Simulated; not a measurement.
# Sc2B2O7, a composed functional: a self-consistent calculation at fixed positions

Program: an electronic-structure code (development build), plane waves with its own PAW datasets. The cell is a known structure type with other elements put in, at an estimated volume, with no exact symmetry. It was generated, and needn't be a real material.

## Input

Lengths are in Å, energies in eV and positions fractional. Keys for the starting density, mixing and convergence are left out.

```yaml
crystal:
  lattice:
    - [3.17316228, 4.09278416, 0.17615688]
    - [3.17985624, -4.09790106, -0.12086396]
    - [1.00385888, -0.160638, -4.39679001]
  atoms:
    - { symbol: Sc, position: [0.313693, 0.707676, 0.459642] }
    - { symbol: Sc, position: [0.690249, 0.300324, 0.511535] }
    - { symbol: B, position: [0.208391, 0.216307, 0.092223] }
    - { symbol: B, position: [0.789166, 0.777316, 0.933094] }
    - { symbol: O, position: [0.982681, 0.042024, 0.944122] }
    - { symbol: O, position: [0.413146, 0.407505, 0.757788] }
    - { symbol: O, position: [0.607124, 0.586938, 0.200548] }
    - { symbol: O, position: [0.387019, 0.118413, 0.277836] }
    - { symbol: O, position: [0.900144, 0.617238, 0.719897] }
    - { symbol: O, position: [0.595661, 0.890824, 0.727302] }
    - { symbol: O, position: [0.088661, 0.372795, 0.277916] }
kpoints:
  mp_grid: { grid: [4, 4, 4], shift: [0.5, 0.0, 0.0] }
magnetization:
  spin_polarized: false
scf:
  occupations: { method: fermi_dirac }
  lower_state_search: "off"
hamiltonian:
  pseudopotentials: { kind: paw }
  xc: { exchange: r2scan, correlation: pbesol }
basis:
  ecutwfc: 500
```

## Result

- Free energy: -8601.3490 eV per cell, -781.9408 eV per atom (its zero depends on the PAW datasets)
- Energy extrapolated to zero smearing: -8601.2117 eV per cell
- Valence electrons: 70
- k-points at the start of the run: 32
- Spin: not polarised

Electrons near each atom are the smooth valence density's integral over a sphere (radii in Å: Sc 1.40, B 1.15, O 0.95). The spheres may overlap, only waves up to 11 Å⁻¹ are summed, and the values aren't ionic charges.

| Atom | Electrons |
|---|---|
| Sc 1 | 9.86 |
| Sc 2 | 10.11 |
| B 3 | 4.30 |
| B 4 | 4.33 |
| O 5 | 5.83 |
| O 6 | 5.69 |
| O 7 | 5.85 |
| O 8 | 5.92 |
| O 9 | 5.73 |
| O 10 | 5.78 |
| O 11 | 5.82 |

Long-wave Fourier components of the smooth valence density, as its integral over the cell times exp(-iG·r), in electrons:

| h k l | d, Å | Re | Im |
|---|---|---|---|
| 1 0 0 | 4.977 | -8.56 | 1.14 |
| 0 1 0 | 4.909 | -7.67 | -1.99 |
| 0 0 1 | 4.397 | -9.42 | 0.39 |
| 1 -1 0 | 4.087 | 2.29 | 0.68 |
| 0 1 1 | 3.689 | 0.87 | 1.67 |
| 1 0 1 | 3.526 | -0.59 | 2.35 |
| 1 -1 -1 | 3.108 | 17.7 | 0.16 |
| 1 0 -1 | 3.104 | 16.7 | 0.16 |
| 1 1 0 | 3.103 | 0.45 | -2.34 |
| 0 1 -1 | 2.975 | 12.7 | -1.86 |
| 1 -1 1 | 2.891 | 17.3 | 3.35 |
| 1 1 1 | 2.838 | -15.0 | -0.20 |
| 2 -1 0 | 2.508 | 6.68 | 2.47 |
| 2 0 0 | 2.489 | 2.62 | 1.09 |

This state isn't known to be the ground state.
